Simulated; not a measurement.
# Se2CrMn, LDA: a self-consistent calculation at fixed positions

Program: an electronic-structure code (development build), plane waves with its own PAW datasets. The cell is a known structure type with other elements put in, at an estimated volume. It was generated, and needn't be a real material.

## Input

Lengths are in Å, energies in eV and positions fractional. Keys for the starting density, mixing and convergence are left out.

```yaml
crystal:
  lattice:
    - [3.642433, 0.0, 0.0]
    - [-1.821216, 1.05148, 6.397711]
    - [1.821216, -3.15444, 0.0]
  atoms:
    - { symbol: Se, position: [0.261, 0.783, 0.261] }
    - { symbol: Cr, position: [0.0, 0.0, 0.0], spin: 2.44, spin_axis: [-0.70342, -0.17114, 0.68986] }
    - { symbol: Mn, position: [0.144, 0.432, 0.144], spin: 3.66, spin_axis: [-0.83745, 0.28209, 0.46808] }
    - { symbol: Se, position: [0.739, 0.217, 0.739] }
kpoints:
  mp_grid: { grid: [6, 3, 6], shift: [0.0, 0.5, 0.0] }
magnetization:
  noncollinear: true
  spin_orbit: false
scf:
  occupations: { method: fermi_dirac, width: 0.0383 }
hamiltonian:
  pseudopotentials: { kind: paw }
  xc: lda
basis:
  ecutwfc: 420
```

## Result

The moments were held by a constraint that the input above leaves out: spin_locking {"lock_directions": true}.

- Free energy: -17930.9311 eV per cell, -4482.7328 eV per atom (its zero depends on the PAW datasets)
- Energy extrapolated to zero smearing: -17930.9225 eV per cell
- Valence electrons: 61
- k-points at the start of the run: 34
- Spin: spinor wavefunctions
- Total spin moment of the cell: about (-5.1, 0.6, 3.7) μB

Electrons near each atom are the smooth valence density's integral over a sphere (radii in Å: Se 1.40, Cr 1.40, Mn 1.40). The spheres may overlap, only waves up to 11 Å⁻¹ are summed, and the values aren't ionic charges. The spin moments are the program's own, under a smooth weight round each atom that overlaps its neighbours', so an atom can show some of a neighbour's spin and they needn't add up to the total.

| Atom | Electrons | Spin moment (x, y, z), μB |
|---|---|---|
| Se 1 | 15.27 | -0.06, 0.02, 0.03 |
| Cr 2 | 13.46 | -1.74, -0.42, 1.70 |
| Mn 3 | 14.48 | -2.69, 0.90, 1.50 |
| Se 4 | 15.32 | -0.08, 0.02, 0.05 |

Long-wave Fourier components of the smooth valence density, as its integral over the cell times exp(-iG·r), in electrons:

| h k l | d, Å | Re | Im |
|---|---|---|---|
| 0 1 0 | 6.398 | 6.18 | -5.60 |
| 0 2 0 | 3.199 | -3.95 | 8.11 |
| 0 0 1 | 3.113 | 14.6 | -8.36 |
| 1 0 0 | 3.113 | 14.6 | -8.36 |
| 1 -1 1 | 3.113 | 14.6 | 8.36 |
| 0 1 -1 | 2.997 | -14.6 | -10.1 |
| 1 0 1 | 2.997 | -14.6 | -10.1 |
| 1 -1 0 | 2.997 | -14.6 | 10.1 |
| 0 1 1 | 2.636 | 19.2 | 4.35 |
| 1 1 0 | 2.636 | 19.2 | 4.35 |
| 1 -2 1 | 2.636 | 19.2 | -4.35 |
| 0 2 -1 | 2.437 | -0.01 | 8.80 |
| 1 1 1 | 2.437 | -0.01 | 8.80 |
| 1 -2 0 | 2.437 | -0.01 | -8.80 |
